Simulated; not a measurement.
# YSi2H2, PBE: a self-consistent calculation at fixed positions

Program: an electronic-structure code (development build), plane waves with its own PAW datasets. The cell is a known structure type with other elements put in, then strained and with its atoms displaced. It was generated, and needn't be a real material.

## Input

Lengths are in Å, energies in eV and positions fractional. Keys for the starting density, mixing and convergence are left out.

```yaml
crystal:
  lattice:
    - [-0.016434, 3.93573, 0.003101]
    - [3.938595, -0.016434, -0.012932]
    - [1.976332, 1.955991, -4.608469]
  atoms:
    - { symbol: "Y", position: [0.005526, 0.009783, 0.066209] }
    - { symbol: Si, position: [0.340975, 0.4163, 0.260088] }
    - { symbol: Si, position: [0.637256, 0.560577, 0.779232] }
    - { symbol: H, position: [0.777739, 0.268816, 0.460192] }
    - { symbol: H, position: [0.299017, 0.829098, 0.459394] }
kpoints:
  mp_grid: { grid: [5, 5, 4], shift: [0.0, 0.0, 0.5] }
magnetization:
  spin_polarized: false
scf:
  occupations: { method: fermi_dirac }
  lower_state_search: "off"
hamiltonian:
  pseudopotentials: { kind: paw }
  xc: pbe
basis:
  ecutwfc: 420
```

## Result

- Free energy: -5150.4953 eV per cell, -1030.0991 eV per atom (its zero depends on the PAW datasets)
- Energy extrapolated to zero smearing: -5150.4613 eV per cell
- Valence electrons: 21
- k-points at the start of the run: 50
- Spin: not polarised

Electrons near each atom are the smooth valence density's integral over a sphere (radii in Å: Y 1.40, Si 1.40, H 0.66). The spheres may overlap, only waves up to 11 Å⁻¹ are summed, and the values aren't ionic charges.

| Atom | Electrons |
|---|---|
| Y 1 | 8.95 |
| Si 2 | 3.41 |
| Si 3 | 3.29 |
| H 4 | 0.54 |
| H 5 | 0.52 |

Long-wave Fourier components of the smooth valence density, as its integral over the cell times exp(-iG·r), in electrons:

| h k l | d, Å | Re | Im |
|---|---|---|---|
| 0 0 1 | 4.604 | 5.78 | -3.52 |
| 0 1 1 | 3.630 | 3.66 | -2.90 |
| 1 0 0 | 3.621 | 4.21 | -0.33 |
| 1 0 1 | 3.617 | 2.95 | -2.65 |
| 0 1 0 | 3.612 | 3.55 | -0.70 |
| 1 -1 0 | 2.796 | 5.01 | 0.05 |
| 1 1 1 | 2.772 | 4.54 | -1.93 |
| 0 1 2 | 2.429 | 3.40 | -3.23 |
| 1 0 -1 | 2.422 | 4.36 | 1.57 |
| 1 0 2 | 2.418 | 2.79 | -3.07 |
| 0 1 -1 | 2.413 | 3.69 | 1.51 |
| 1 -1 -1 | 2.396 | 4.23 | 1.47 |
| 1 -1 1 | 2.383 | 4.94 | -1.22 |
| 1 1 2 | 2.379 | 3.28 | -3.11 |

This state isn't known to be the ground state.
